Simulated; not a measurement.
# AuIn2, a composed functional: a self-consistent calculation at fixed positions

Program: an electronic-structure code (development build), plane waves with its own PAW datasets. The cell matches entry 9009001 of the Crystallography Open Database, at 1.031 times its volume per atom.

## Input

Lengths are in Å, energies in eV and positions fractional. Keys for the starting density, mixing and convergence are left out.

```yaml
crystal:
  lattice:
    - [0.0, 3.284654, 3.284654]
    - [3.284654, 0.0, 3.284654]
    - [3.284654, 3.284654, 0.0]
  atoms:
    - { symbol: Au, position: [0.0, 0.0, 0.0] }
    - { symbol: In, position: [0.25, 0.25, 0.25] }
    - { symbol: In, position: [0.75, 0.75, 0.75] }
kpoints:
  mp_grid: { grid: [3, 3, 3], shift: [0, 0, 0] }
magnetization:
  spin_polarized: false
scf:
  occupations: { method: fermi_dirac, width: 0.0134 }
hamiltonian:
  pseudopotentials: { kind: paw }
  xc: { preset: r2scan0, exx: 0.051 }
basis:
  ecutwfc: 500
```

## Result

The hybrid ran on the mesh above. Its free energy and density were then corrected to a 5×5×5 mesh, by adding the change that an r2SCAN run showed between the two meshes.

- Free energy: -24387.3651 eV per cell, -8129.1217 eV per atom (its zero depends on the PAW datasets)
- Valence electrons: 45
- k-points at the start of the run: 4
- Spin: not polarised

Electrons near each atom are the smooth valence density's integral over a sphere (radii in Å: Au 1.40, In 1.40). The spheres may overlap, only waves up to 11 Å⁻¹ are summed, and the values aren't ionic charges.

| Atom | Electrons |
|---|---|
| Au 1 | 17.99 |
| In 2 | 11.43 |
| In 3 | 11.43 |

Long-wave Fourier components of the smooth valence density, as its integral over the cell times exp(-iG·r), in electrons:

| h k l | d, Å | Re | Im |
|---|---|---|---|
| 0 1 0 | 3.793 | 13.9 | 0.00 |
| 1 0 0 | 3.793 | 13.9 | 0.00 |
| 0 0 1 | 3.793 | 13.9 | 0.00 |
| 1 1 1 | 3.793 | 13.9 | 0.00 |
| 1 1 0 | 3.285 | -3.62 | 0.00 |
| 0 1 1 | 3.285 | -3.62 | 0.00 |
| 1 0 1 | 3.285 | -3.62 | 0.00 |
| 1 -1 0 | 2.323 | 20.4 | 0.00 |
| 0 1 -1 | 2.323 | 20.4 | 0.00 |
| 1 0 -1 | 2.323 | 20.4 | 0.00 |
| 1 2 1 | 2.323 | 20.4 | 0.00 |
| 2 1 1 | 2.323 | 20.4 | 0.00 |
| 1 1 2 | 2.323 | 20.4 | 0.00 |
| 0 2 1 | 1.981 | 6.84 | 0.00 |

This state isn't known to be the ground state.
